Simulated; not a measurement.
# Ru4Lu4O4IPrBi2, a composed functional +U: a self-consistent calculation at fixed positions

Program: an electronic-structure code (development build), plane waves with its own PAW datasets. The cell is a stack of two films. It was generated, and needn't be a real material.

## Input

Lengths are in Å, energies in eV and positions fractional. Keys for the starting density, mixing and convergence are left out.

```yaml
crystal:
  lattice:
    - [3.775429, 0.034041, 0.015213]
    - [-0.040473, -4.366549, -0.005663]
    - [0.080589, 0.025234, 19.449747]
  atoms:
    - { symbol: Ru, position: [0.667457, 0.016094, 0.045427] }
    - { symbol: Ru, position: [0.590978, 0.52861, 0.160184] }
    - { symbol: Ru, position: [0.613039, 0.051191, 0.2895] }
    - { symbol: Ru, position: [0.582992, 0.555731, 0.403475] }
    - { symbol: Lu, position: [0.210586, 0.518256, 0.055498] }
    - { symbol: Lu, position: [0.172716, 0.973167, 0.173349] }
    - { symbol: Lu, position: [0.129576, 0.459442, 0.306814] }
    - { symbol: Lu, position: [0.125302, 0.015764, 0.429189] }
    - { symbol: O, position: [0.56875, 0.753396, 0.709414] }
    - { symbol: O, position: [0.157428, 0.309289, 0.698715] }
    - { symbol: O, position: [0.58449, 0.845505, 0.856524] }
    - { symbol: O, position: [0.123886, 0.342764, 0.881228] }
    - { symbol: I, position: [0.707911, 0.35831, 0.559348] }
    - { symbol: Pr, position: [0.631957, 0.376088, 0.793765] }
    - { symbol: Bi, position: [0.132157, 0.834442, 0.658789] }
    - { symbol: Bi, position: [0.198778, 0.880096, 0.924249] }
kpoints:
  mp_grid: { grid: [5, 4, 1], shift: [0.0, 0.5, 0.5] }
magnetization:
  spin_polarized: false
scf:
  occupations: { method: fermi_dirac }
hamiltonian:
  pseudopotentials: { kind: paw }
  xc: { exchange: { b88: 0.25, pbe: 0.75 }, correlation: vwn5 }
  hubbard:
    projectors: atomic
    sites:
      - { species: Pr, l: f, u_eff: 6.78 }
      - { species: Ru, l: d, u_eff: 3.42 }
      - { species: O, l: p, u_eff: 6.84 }
basis:
  ecutwfc: 420
```

## Result

- Free energy: -124920.3413 eV per cell, -7807.5213 eV per atom (its zero depends on the PAW datasets)
- Energy extrapolated to zero smearing: -124920.2474 eV per cell
- Valence electrons: 248
- k-points at the start of the run: 10
- Spin: not polarised

Electrons near each atom are the smooth valence density's integral over a sphere (radii in Å: Ru 1.40, Lu 1.40, O 0.95, I 1.40, Pr 1.40, Bi 1.40). The spheres may overlap, only waves up to 11 Å⁻¹ are summed, and the values aren't ionic charges.

| Atom | Electrons |
|---|---|
| Ru 1 | 15.25 |
| Ru 2 | 15.36 |
| Ru 3 | 15.27 |
| Ru 4 | 15.34 |
| Lu 5 | 23.17 |
| Lu 6 | 23.10 |
| Lu 7 | 23.20 |
| Lu 8 | 22.88 |
| O 9 | 5.87 |
| O 10 | 5.75 |
| O 11 | 5.85 |
| O 12 | 5.75 |
| I 13 | 15.18 |
| Pr 14 | 10.20 |
| Bi 15 | 12.83 |
| Bi 16 | 12.89 |

Eigenvalues of the Hubbard occupation matrices (for one spin):

- Ru 1 4d: 0.79 0.81 0.88 0.92 0.93
- Ru 2 4d: 0.75 0.82 0.90 0.92 0.93
- Ru 3 4d: 0.73 0.82 0.90 0.91 0.94
- Ru 4 4d: 0.79 0.83 0.89 0.91 0.93
- O 9 2p: 0.91 0.94 0.97
- O 10 2p: 0.91 0.95 0.96
- O 11 2p: 0.91 0.95 0.96
- O 12 2p: 0.91 0.94 0.96
- Pr 14 4f: 0.01 0.01 0.01 0.01 0.01 0.02 1.00

Long-wave Fourier components of the smooth valence density, as its integral over the cell times exp(-iG·r), in electrons:

| h k l | d, Å | Re | Im |
|---|---|---|---|
| 0 0 1 | 19.449 | 8.12 | -48.7 |
| 0 0 2 | 9.725 | -6.81 | -2.15 |
| 0 0 3 | 6.483 | 12.1 | -23.5 |
| 0 0 4 | 4.862 | -22.9 | 0.35 |
| 0 1 0 | 4.366 | -2.32 | 0.57 |
| 0 1 -1 | 4.262 | 5.56 | 14.8 |
| 0 1 1 | 4.258 | -2.66 | 12.8 |
| 0 1 -2 | 3.987 | -3.10 | -1.96 |
| 0 1 2 | 3.979 | 9.84 | 4.57 |
| 0 0 5 | 3.890 | -5.98 | -17.8 |
| 1 0 0 | 3.775 | 4.64 | -36.0 |
| 1 0 1 | 3.711 | -26.2 | -21.1 |
| 1 0 -1 | 3.700 | 11.1 | -9.98 |
| 0 1 -3 | 3.626 | -22.7 | -2.01 |

This state isn't known to be the ground state.
